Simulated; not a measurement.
# CsSbAs6, PBE: a self-consistent calculation at fixed positions

Program: an electronic-structure code (development build), plane waves with its own PAW datasets. The cell is disordered. It was generated, and needn't be a real material.

## Input

Lengths are in Å, energies in eV and positions fractional. Keys for the starting density, mixing and convergence are left out.

```yaml
crystal:
  lattice:
    - [5.424104, 0.808671, -1.919717]
    - [-0.363405, 5.967879, -0.533035]
    - [-0.168565, 0.030217, 7.568473]
  atoms:
    - { symbol: Cs, position: [0.370291, 0.77962, 0.941246] }
    - { symbol: Sb, position: [0.813358, 0.471959, 0.368949] }
    - { symbol: As, position: [0.67169, 0.917351, 0.499275] }
    - { symbol: As, position: [0.928629, 0.037909, 0.143584] }
    - { symbol: As, position: [0.588951, 0.293634, 0.71236] }
    - { symbol: As, position: [0.154878, 0.086734, 0.52403] }
    - { symbol: As, position: [0.324851, 0.592087, 0.405851] }
    - { symbol: As, position: [0.95828, 0.452087, 0.033769] }
kpoints:
  mp_grid: { grid: [4, 3, 3], shift: [0.0, 0.5, 0.5] }
magnetization:
  spin_polarized: false
scf:
  occupations: { method: fermi_dirac }
  lower_state_search: "off"
hamiltonian:
  pseudopotentials: { kind: paw }
  xc: pbe
basis:
  ecutwfc: 420
```

## Result

- Free energy: -41290.1218 eV per cell, -5161.2652 eV per atom (its zero depends on the PAW datasets)
- Energy extrapolated to zero smearing: -41290.0328 eV per cell
- Valence electrons: 114
- k-points at the start of the run: 19
- Spin: not polarised

Electrons near each atom are the smooth valence density's integral over a sphere (radii in Å: Cs 1.40, Sb 1.40, As 1.40). The spheres may overlap, only waves up to 11 Å⁻¹ are summed, and the values aren't ionic charges.

| Atom | Electrons |
|---|---|
| Cs 1 | 6.70 |
| Sb 2 | 12.92 |
| As 3 | 13.73 |
| As 4 | 13.72 |
| As 5 | 13.72 |
| As 6 | 13.73 |
| As 7 | 13.70 |
| As 8 | 13.76 |

Long-wave Fourier components of the smooth valence density, as its integral over the cell times exp(-iG·r), in electrons:

| h k l | d, Å | Re | Im |
|---|---|---|---|
| 0 0 1 | 7.082 | -22.4 | -13.2 |
| 0 1 0 | 5.959 | -2.88 | -8.71 |
| 1 0 0 | 5.421 | 9.09 | 12.0 |
| 1 0 -1 | 5.269 | 15.1 | 25.0 |
| 0 1 -1 | 4.671 | -17.1 | -7.51 |
| 0 1 1 | 4.456 | 2.52 | 3.86 |
| 1 1 -1 | 4.208 | 9.07 | -1.28 |
| 1 1 0 | 4.197 | 11.7 | -10.2 |
| 1 -1 0 | 3.845 | -5.73 | 8.40 |
| 1 -1 -1 | 3.730 | -30.0 | 1.91 |
| 1 0 1 | 3.729 | 19.6 | -16.9 |
| 1 0 -2 | 3.583 | 4.74 | 5.12 |
| 0 0 2 | 3.541 | 25.5 | -0.75 |
| 1 1 -2 | 3.226 | -26.6 | -13.3 |

This state isn't known to be the ground state.
